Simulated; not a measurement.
# HoBi2O4Br, PBE: a self-consistent calculation at fixed positions

Program: an electronic-structure code (development build), plane waves with its own PAW datasets. The cell is a known structure type with other elements put in, then strained and with its atoms displaced. It was generated, and needn't be a real material.

## Input

Lengths are in Å, energies in eV and positions fractional. Keys for the starting density, mixing and convergence are left out.

```yaml
crystal:
  lattice:
    - [3.809362, -0.00922, -0.010156]
    - [-0.00922, 3.751058, 0.009598]
    - [-0.024778, 0.023416, 9.195106]
  atoms:
    - { symbol: Ho, position: [0.01367, 0.017827, 0.998344] }
    - { symbol: Bi, position: [0.498883, 0.499325, 0.727519] }
    - { symbol: Bi, position: [0.496876, 0.475495, 0.257857] }
    - { symbol: O, position: [0.514941, 0.022499, 0.871079] }
    - { symbol: O, position: [0.026436, 0.520181, 0.873769] }
    - { symbol: O, position: [0.509821, 0.973499, 0.135146] }
    - { symbol: O, position: [0.017033, 0.553737, 0.156886] }
    - { symbol: Br, position: [0.992229, 0.042093, 0.509987] }
kpoints:
  mp_grid: { grid: [5, 5, 2], shift: [0.5, 0.5, 0.0] }
magnetization:
  spin_polarized: false
scf:
  occupations: { method: fermi_dirac }
  lower_state_search: "off"
hamiltonian:
  pseudopotentials: { kind: paw }
  xc: pbe
basis:
  ecutwfc: 420
```

## Result

- Free energy: -41166.2860 eV per cell, -5145.7857 eV per atom (its zero depends on the PAW datasets)
- Energy extrapolated to zero smearing: -41165.9770 eV per cell
- Valence electrons: 82
- k-points at the start of the run: 26
- Spin: not polarised

Electrons near each atom are the smooth valence density's integral over a sphere (radii in Å: Ho 1.40, Bi 1.40, O 0.95, Br 1.40). The spheres may overlap, only waves up to 11 Å⁻¹ are summed, and the values aren't ionic charges.

| Atom | Electrons |
|---|---|
| Ho 1 | 19.28 |
| Bi 2 | 12.67 |
| Bi 3 | 12.93 |
| O 4 | 5.70 |
| O 5 | 5.71 |
| O 6 | 5.74 |
| O 7 | 5.76 |
| Br 8 | 6.08 |

Long-wave Fourier components of the smooth valence density, as its integral over the cell times exp(-iG·r), in electrons:

| h k l | d, Å | Re | Im |
|---|---|---|---|
| 0 0 1 | 9.195 | 26.0 | -0.39 |
| 0 0 2 | 4.598 | -2.71 | -1.70 |
| 1 0 0 | 3.809 | 0.29 | -1.97 |
| 0 1 0 | 3.751 | 0.50 | -1.84 |
| 1 0 -1 | 3.526 | 12.6 | -1.80 |
| 1 0 1 | 3.513 | 12.5 | -1.82 |
| 0 1 1 | 3.479 | 14.4 | 1.41 |
| 0 1 -1 | 3.467 | 12.9 | 0.10 |
| 0 0 3 | 3.065 | 0.26 | 4.43 |
| 1 0 -2 | 2.941 | 29.9 | -2.26 |
| 1 0 2 | 2.926 | 30.1 | 0.84 |
| 0 1 2 | 2.914 | 33.8 | -0.92 |
| 0 1 -2 | 2.899 | 29.2 | -2.42 |
| 1 -1 0 | 2.679 | 11.9 | 0.05 |

This state isn't known to be the ground state.
